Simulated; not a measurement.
# Ga4Au4Ca4, r2SCAN: a self-consistent calculation at fixed positions

Program: an electronic-structure code (development build), plane waves with its own PAW datasets. The cell is strained, with displaced atoms. It was generated, and needn't be a real material.

## Input

Lengths are in Å, energies in eV and positions fractional. Keys for the starting density, mixing and convergence are left out.

```yaml
crystal:
  lattice:
    - [7.412117, -0.129568, 0.066105]
    - [-0.080816, 4.61149, 0.030246]
    - [0.070199, 0.051495, 7.764224]
  atoms:
    - { symbol: Ga, position: [0.189056, 0.258982, 0.09479] }
    - { symbol: Ga, position: [0.282279, 0.775164, 0.57716] }
    - { symbol: Ga, position: [0.675296, 0.237432, 0.446592] }
    - { symbol: Ga, position: [0.799734, 0.77522, 0.911666] }
    - { symbol: Au, position: [0.284387, 0.223316, 0.409655] }
    - { symbol: Au, position: [0.20941, 0.744508, 0.889426] }
    - { symbol: Au, position: [0.801191, 0.236886, 0.077483] }
    - { symbol: Au, position: [0.71857, 0.73041, 0.604087] }
    - { symbol: Ca, position: [0.008406, 0.264876, 0.715651] }
    - { symbol: Ca, position: [0.481332, 0.743461, 0.214999] }
    - { symbol: Ca, position: [0.523354, 0.247977, 0.792967] }
    - { symbol: Ca, position: [0.008361, 0.755581, 0.287732] }
kpoints:
  mp_grid: { grid: [3, 4, 3], shift: [0.5, 0.0, 0.0] }
magnetization:
  spin_polarized: false
scf:
  occupations: { method: fermi_dirac }
  lower_state_search: "off"
hamiltonian:
  pseudopotentials: { kind: paw }
  xc: r2scan
basis:
  ecutwfc: 500
```

## Result

- Free energy: -75110.1767 eV per cell, -6259.1814 eV per atom (its zero depends on the PAW datasets)
- Energy extrapolated to zero smearing: -75110.0924 eV per cell
- Valence electrons: 168
- k-points at the start of the run: 19
- Spin: not polarised

Electrons near each atom are the smooth valence density's integral over a sphere (radii in Å: Ga 1.40, Au 1.40, Ca 1.40). The spheres may overlap, only waves up to 11 Å⁻¹ are summed, and the values aren't ionic charges.

| Atom | Electrons |
|---|---|
| Ga 1 | 12.01 |
| Ga 2 | 12.16 |
| Ga 3 | 11.98 |
| Ga 4 | 12.14 |
| Au 5 | 17.99 |
| Au 6 | 17.93 |
| Au 7 | 17.89 |
| Au 8 | 18.00 |
| Ca 9 | 8.46 |
| Ca 10 | 8.39 |
| Ca 11 | 8.42 |
| Ca 12 | 8.41 |

Long-wave Fourier components of the smooth valence density, as its integral over the cell times exp(-iG·r), in electrons:

| h k l | d, Å | Re | Im |
|---|---|---|---|
| 0 0 1 | 7.763 | -1.24 | 5.47 |
| 1 0 0 | 7.408 | 3.23 | -1.70 |
| 1 0 1 | 5.409 | 13.2 | 3.74 |
| 1 0 -1 | 5.311 | 25.2 | 2.90 |
| 0 1 0 | 4.609 | 4.46 | -0.09 |
| 0 1 1 | 3.987 | -26.2 | -2.73 |
| 1 -1 0 | 3.977 | -1.94 | -2.40 |
| 0 1 -1 | 3.940 | 23.7 | 1.41 |
| 0 0 2 | 3.881 | 18.3 | -0.18 |
| 1 1 0 | 3.853 | 0.86 | 0.09 |
| 2 0 0 | 3.704 | -53.5 | -5.04 |
| 1 -1 -1 | 3.542 | -11.7 | 14.3 |
| 1 -1 1 | 3.537 | -6.48 | 7.75 |
| 1 1 1 | 3.481 | 9.74 | 4.61 |

This state isn't known to be the ground state.
